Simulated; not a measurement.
# CH4, a composed functional: a self-consistent calculation at fixed positions

Program: an electronic-structure code (development build), plane waves with its own PAW datasets. The system is an isolated atom, molecule or cluster in a periodic box.

## Input

Lengths are in Å, energies in eV and positions fractional. Keys for the starting density, mixing and convergence are left out.

```yaml
crystal:
  lattice:
    - [12.482856, 0.0, 0.0]
    - [0.0, 12.277188, 0.0]
    - [0.0, 0.0, 12.431238]
  atoms:
    - { symbol: C, position: [0.487503071, 0.498789714, 0.499493777] }
    - { symbol: H, position: [0.469406683, 0.533947151, 0.435534416] }
    - { symbol: H, position: [0.566266587, 0.468505284, 0.509234903] }
    - { symbol: H, position: [0.476225065, 0.559000635, 0.564465584] }
    - { symbol: H, position: [0.433733413, 0.440999365, 0.520322182] }
kpoints:
  mp_grid: { grid: [1, 1, 1], shift: [0.0, 0.0, 0.0] }
magnetization:
  spin_polarized: false
scf:
  occupations: { method: gaussian, width: 0.0101 }
  lower_state_search: "off"
hamiltonian:
  pseudopotentials: { kind: paw }
  xc: { exchange: { b88: 0.32, rpw86: 0.68 }, correlation: pbe }
basis:
  ecutwfc: 420
```

## Result

- Free energy: -318.3916 eV per cell, -63.6783 eV per atom (its zero depends on the PAW datasets)
- Energy extrapolated to zero smearing: -318.3916 eV per cell
- Valence electrons: 8
- k-points at the start of the run: 1
- Spin: not polarised

Electrons near each atom are the smooth valence density's integral over a sphere (radii in Å: C 1.06, H 0.66). The spheres may overlap, only waves up to 11 Å⁻¹ are summed, and the values aren't ionic charges.

| Atom | Electrons |
|---|---|
| C 1 | 4.89 |
| H 2 | 1.10 |
| H 3 | 0.91 |
| H 4 | 0.86 |
| H 5 | 0.98 |

Long-wave Fourier components of the smooth valence density, as its integral over the cell times exp(-iG·r), in electrons:

| h k l | d, Å | Re | Im |
|---|---|---|---|
| 1 0 0 | 12.483 | -7.58 | -0.63 |
| 0 0 1 | 12.431 | -7.62 | 0.16 |
| 0 1 0 | 12.277 | -7.60 | -0.02 |
| 1 0 1 | 8.808 | 7.24 | 0.44 |
| 1 0 -1 | 8.808 | 7.21 | 0.74 |
| 1 1 0 | 8.753 | 7.23 | 0.56 |
| 1 -1 0 | 8.753 | 7.20 | 0.60 |
| 0 1 1 | 8.735 | 7.24 | -0.08 |
| 0 1 -1 | 8.735 | 7.26 | 0.19 |
| 1 1 1 | 7.157 | -6.88 | -0.45 |
| 1 1 -1 | 7.157 | -6.89 | -0.68 |
| 1 -1 1 | 7.157 | -6.88 | -0.40 |
| 1 -1 -1 | 7.157 | -6.84 | -0.66 |
| 2 0 0 | 6.241 | 6.46 | 1.15 |

This state isn't known to be the ground state.
